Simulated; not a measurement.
# N6O4Mo2Cs2, r2SCAN: a self-consistent calculation at fixed positions

Program: an electronic-structure code (development build), plane waves with its own PAW datasets. The cell is a known structure type with other elements put in, at an estimated volume. It was generated, and needn't be a real material.

## Input

Lengths are in Å, energies in eV and positions fractional. Keys for the starting density, mixing and convergence are left out.

```yaml
crystal:
  lattice:
    - [0.0, 6.422582, 0.0]
    - [5.462725, 0.0, 0.0]
    - [2.731363, 3.211291, -7.024357]
  atoms:
    - { symbol: "N", position: [0.5, 0.5, 0.5] }
    - { symbol: "N", position: [0.5, 0.0, 0.5] }
    - { symbol: O, position: [0.313, 0.304, 0.874] }
    - { symbol: O, position: [0.313, 0.822, 0.874] }
    - { symbol: O, position: [0.687, 0.178, 0.126] }
    - { symbol: O, position: [0.687, 0.696, 0.126] }
    - { symbol: Mo, position: [0.3864, 0.1364, 0.7272] }
    - { symbol: Mo, position: [0.6136, 0.8636, 0.2728] }
    - { symbol: "N", position: [0.698, 0.161, 0.678] }
    - { symbol: "N", position: [0.124, 0.161, 0.678] }
    - { symbol: "N", position: [0.302, 0.839, 0.322] }
    - { symbol: "N", position: [0.876, 0.839, 0.322] }
    - { symbol: Cs, position: [0.8808, 0.6308, 0.7384] }
    - { symbol: Cs, position: [0.1192, 0.3692, 0.2616] }
kpoints:
  mp_grid: { grid: [3, 4, 3], shift: [0.0, 0.0, 0.0] }
magnetization:
  spin_polarized: false
scf:
  occupations: { method: fermi_dirac, width: 0.0121 }
  lower_state_search: "off"
hamiltonian:
  pseudopotentials: { kind: paw }
  xc: r2scan
basis:
  ecutwfc: 500
```

## Result

- Free energy: -25868.2673 eV per cell, -1847.7334 eV per atom (its zero depends on the PAW datasets)
- Energy extrapolated to zero smearing: -25868.2604 eV per cell
- Valence electrons: 100
- k-points at the start of the run: 14
- Spin: not polarised

Electrons near each atom are the smooth valence density's integral over a sphere (radii in Å: N 1.02, O 0.95, Mo 1.40, Cs 1.40). The spheres may overlap, only waves up to 11 Å⁻¹ are summed, and the values aren't ionic charges.

| Atom | Electrons |
|---|---|
| N 1 | 4.46 |
| N 2 | 4.46 |
| O 3 | 5.77 |
| O 4 | 5.77 |
| O 5 | 5.77 |
| O 6 | 5.77 |
| Mo 7 | 15.00 |
| Mo 8 | 15.00 |
| N 9 | 4.52 |
| N 10 | 4.52 |
| N 11 | 4.52 |
| N 12 | 4.52 |
| Cs 13 | 6.68 |
| Cs 14 | 6.68 |

Long-wave Fourier components of the smooth valence density, as its integral over the cell times exp(-iG·r), in electrons:

| h k l | d, Å | Re | Im |
|---|---|---|---|
| 0 0 1 | 7.024 | -5.74 | 0.00 |
| 1 0 0 | 5.841 | -21.9 | 0.00 |
| 1 0 1 | 5.841 | 21.9 | 0.00 |
| 0 1 0 | 5.091 | 16.5 | 0.00 |
| 0 1 1 | 5.091 | 16.5 | 0.00 |
| 1 0 2 | 3.784 | 15.1 | 0.00 |
| 1 0 -1 | 3.784 | -15.1 | 0.00 |
| 1 1 0 | 3.580 | -23.1 | 0.00 |
| 1 1 2 | 3.580 | 23.1 | 0.00 |
| 1 -1 1 | 3.580 | 23.1 | 0.00 |
| 1 -1 -1 | 3.580 | -23.1 | 0.00 |
| 0 1 -1 | 3.555 | -22.9 | 0.00 |
| 0 1 2 | 3.555 | -22.9 | 0.00 |
| 0 0 2 | 3.512 | -26.5 | 0.00 |

This state isn't known to be the ground state.
